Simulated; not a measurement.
# Pt2Sn2, r2SCAN: a self-consistent calculation at fixed positions

Program: an electronic-structure code (development build), plane waves with its own PAW datasets. The cell matches entry 1539840 of the Crystallography Open Database, at 1.048 times its volume per atom.

## Input

Lengths are in Å, energies in eV and positions fractional. Keys for the starting density, mixing and convergence are left out.

```yaml
crystal:
  lattice:
    - [2.086444, 3.613825, 0.0]
    - [-2.086444, 3.613825, 0.0]
    - [0.0, 0.0, 5.536087]
  atoms:
    - { symbol: Pt, position: [0.0, 0.0, 0.0] }
    - { symbol: Pt, position: [0.0, 0.0, 0.5] }
    - { symbol: Sn, position: [0.3333, 0.3334, 0.25] }
    - { symbol: Sn, position: [0.6666, 0.6667, 0.75] }
kpoints:
  mp_grid: { grid: [5, 5, 3], shift: [0.0, 0.0, 0.0] }
magnetization:
  spin_polarized: false
scf:
  occupations: { method: fermi_dirac }
  lower_state_search: "off"
hamiltonian:
  pseudopotentials: { kind: paw }
  xc: r2scan
basis:
  ecutwfc: 500
```

## Result

- Free energy: -37153.2886 eV per cell, -9288.3222 eV per atom (its zero depends on the PAW datasets)
- Energy extrapolated to zero smearing: -37153.2598 eV per cell
- Valence electrons: 64
- k-points at the start of the run: 18
- Spin: not polarised

Electrons near each atom are the smooth valence density's integral over a sphere (radii in Å: Pt 1.40, Sn 1.40). The spheres may overlap, only waves up to 11 Å⁻¹ are summed, and the values aren't ionic charges.

| Atom | Electrons |
|---|---|
| Pt 1 | 17.12 |
| Pt 2 | 17.12 |
| Sn 3 | 12.27 |
| Sn 4 | 12.27 |

Long-wave Fourier components of the smooth valence density, as its integral over the cell times exp(-iG·r), in electrons:

| h k l | d, Å | Re | Im |
|---|---|---|---|
| 0 1 0 | 3.614 | 15.9 | 0.00 |
| 1 0 0 | 3.614 | 15.9 | 0.00 |
| 1 1 0 | 3.614 | 15.9 | 0.00 |
| 0 1 1 | 3.026 | -14.1 | 0.00 |
| 0 1 -1 | 3.026 | 14.1 | 0.00 |
| 1 0 1 | 3.026 | -14.1 | 0.00 |
| 1 0 -1 | 3.026 | 14.1 | 0.00 |
| 1 1 1 | 3.026 | 14.1 | 0.00 |
| 1 1 -1 | 3.026 | -14.1 | 0.00 |
| 0 0 2 | 2.768 | 5.04 | 0.00 |
| 0 1 2 | 2.197 | 20.8 | 0.00 |
| 0 1 -2 | 2.197 | 20.8 | 0.00 |
| 1 0 2 | 2.197 | 20.8 | 0.00 |
| 1 0 -2 | 2.197 | 20.8 | 0.00 |

This state isn't known to be the ground state.
